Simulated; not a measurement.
# Si3Mn3Te3N, a composed functional: a self-consistent calculation at fixed positions

Program: an electronic-structure code (development build), plane waves with its own PAW datasets. The cell is a crystal's, with a point defect. It was generated, and needn't be a real material.

## Input

Lengths are in Å, energies in eV and positions fractional. Keys for the starting density, mixing and convergence are left out.

```yaml
crystal:
  lattice:
    - [7.025377, 0.076969, -0.023382]
    - [-3.446031, 6.009506, 0.043715]
    - [-0.014275, 0.022575, 4.30181]
  atoms:
    - { symbol: Si, position: [0.316505, 0.622423, 0.949576] }
    - { symbol: Si, position: [0.671059, 0.366196, 0.991585] }
    - { symbol: Si, position: [0.982494, 0.005725, 0.497524] }
    - { symbol: Mn, position: [0.24532, 0.01528, 0.001498] }
    - { symbol: Mn, position: [0.728928, 0.735464, 0.008291] }
    - { symbol: Mn, position: [0.016602, 0.269284, 0.984975] }
    - { symbol: Te, position: [0.584836, 0.024267, 0.475793] }
    - { symbol: Te, position: [0.471417, 0.427204, 0.470922] }
    - { symbol: Te, position: [0.015585, 0.552427, 0.475312] }
    - { symbol: "N", position: [0.438627, 0.354839, 0.984618] }
kpoints:
  mp_grid: { grid: [3, 3, 4], shift: [0.0, 0.0, 0.5] }
magnetization:
  spin_polarized: false
scf:
  occupations: { method: cold, width: 0.1972 }
  lower_state_search: "off"
hamiltonian:
  pseudopotentials: { kind: paw }
  xc: { exchange: { b88: 0.11, rpw86: 0.89 }, correlation: lda }
total_charge: 1
basis:
  ecutwfc: 420
```

## Result

- Free energy: -35482.1169 eV per cell, -3548.2117 eV per atom (its zero depends on the PAW datasets)
- Energy extrapolated to zero smearing: -35482.1192 eV per cell
- Valence electrons: 109
- k-points at the start of the run: 18
- Spin: not polarised

Electrons near each atom are the smooth valence density's integral over a sphere (radii in Å: Si 1.40, Mn 1.40, Te 1.40, N 1.02). The spheres may overlap, only waves up to 11 Å⁻¹ are summed, and the values aren't ionic charges.

| Atom | Electrons |
|---|---|
| Si 1 | 3.23 |
| Si 2 | 4.42 |
| Si 3 | 3.03 |
| Mn 4 | 14.18 |
| Mn 5 | 14.27 |
| Mn 6 | 14.30 |
| Te 7 | 13.98 |
| Te 8 | 14.22 |
| Te 9 | 14.01 |
| N 10 | 5.22 |

Long-wave Fourier components of the smooth valence density, as its integral over the cell times exp(-iG·r), in electrons:

| h k l | d, Å | Re | Im |
|---|---|---|---|
| 1 0 0 | 6.133 | -3.37 | 0.18 |
| 0 1 0 | 6.047 | -4.99 | -8.74 |
| 1 -1 0 | 6.016 | 6.91 | -2.96 |
| 0 0 1 | 4.302 | 7.75 | -4.30 |
| 1 1 0 | 3.530 | -18.3 | -3.67 |
| 0 1 1 | 3.523 | 12.9 | -0.43 |
| 1 0 -1 | 3.523 | 11.2 | -7.51 |
| 1 0 1 | 3.521 | 14.0 | -3.09 |
| 1 -1 -1 | 3.518 | 24.8 | -0.99 |
| 2 -1 0 | 3.512 | -25.8 | 13.0 |
| 0 1 -1 | 3.488 | 10.6 | -2.13 |
| 1 -1 1 | 3.481 | 21.4 | 0.41 |
| 1 -2 0 | 3.463 | -14.6 | -5.00 |
| 2 0 0 | 3.066 | 14.7 | -10.0 |

This state isn't known to be the ground state.
